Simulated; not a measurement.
# HgAs2O5Si, PBE0: a self-consistent calculation at fixed positions

Program: an electronic-structure code (development build), plane waves with its own PAW datasets. The cell is a crystal's, with a point defect. It was generated, and needn't be a real material.

## Input

Lengths are in Å, energies in eV and positions fractional. Keys for the starting density, mixing and convergence are left out.

```yaml
crystal:
  lattice:
    - [4.924371, -0.012632, -0.025753]
    - [-2.473125, 4.40932, 0.127202]
    - [-0.026471, 0.135689, 5.335939]
  atoms:
    - { symbol: Hg, position: [0.996326, 0.013196, 0.990316] }
    - { symbol: As, position: [0.334961, 0.645025, 0.514929] }
    - { symbol: As, position: [0.643709, 0.336135, 0.521063] }
    - { symbol: O, position: [0.386408, 0.015279, 0.283314] }
    - { symbol: O, position: [0.999193, 0.375244, 0.297544] }
    - { symbol: O, position: [0.636248, 0.608546, 0.309424] }
    - { symbol: O, position: [0.99075, 0.624888, 0.705586] }
    - { symbol: Si, position: [0.616029, 0.986317, 0.708302] }
    - { symbol: O, position: [0.360657, 0.360905, 0.712458] }
kpoints:
  mp_grid: { grid: [3, 3, 2], shift: [0, 0, 0] }
magnetization:
  spin_polarized: false
scf:
  occupations: { method: fermi_dirac, width: 0.0116 }
hamiltonian:
  pseudopotentials: { kind: paw }
  xc: pbe0
total_charge: 1
basis:
  ecutwfc: 420
```

## Result

The hybrid ran on the mesh above. Its free energy and density were then corrected to a 4×4×4 mesh, by adding the change that a PBE run showed between the two meshes.

- Free energy: -26996.8128 eV per cell, -2999.6459 eV per atom (its zero depends on the PAW datasets)
- Valence electrons: 83
- k-points at the start of the run: 10
- Spin: not polarised

Electrons near each atom are the smooth valence density's integral over a sphere (radii in Å: Hg 1.40, As 1.40, O 0.95, Si 1.40). The spheres may overlap, only waves up to 11 Å⁻¹ are summed, and the values aren't ionic charges.

| Atom | Electrons |
|---|---|
| Hg 1 | 18.36 |
| As 2 | 15.46 |
| As 3 | 15.89 |
| O 4 | 5.55 |
| O 5 | 5.56 |
| O 6 | 5.74 |
| O 7 | 5.66 |
| Si 8 | 4.35 |
| O 9 | 5.84 |

Long-wave Fourier components of the smooth valence density, as its integral over the cell times exp(-iG·r), in electrons:

| h k l | d, Å | Re | Im |
|---|---|---|---|
| 0 0 1 | 5.330 | -16.7 | 1.12 |
| 0 1 0 | 4.399 | -5.45 | -3.12 |
| 1 -1 0 | 4.305 | 5.03 | -1.85 |
| 1 0 0 | 4.288 | 0.47 | -2.24 |
| 0 1 1 | 3.482 | 28.0 | -4.02 |
| 1 -1 -1 | 3.406 | 19.4 | -0.47 |
| 1 0 1 | 3.368 | 28.0 | 3.13 |
| 1 0 -1 | 3.315 | 22.9 | -0.87 |
| 0 1 -1 | 3.310 | 27.5 | 2.81 |
| 1 -1 1 | 3.295 | 22.6 | 5.00 |
| 0 0 2 | 2.665 | 11.1 | -0.58 |
| 1 -2 0 | 2.525 | 18.6 | -0.44 |
| 1 1 0 | 2.514 | 18.1 | -0.49 |
| 2 -1 0 | 2.462 | 17.6 | 5.60 |

This state isn't known to be the ground state.
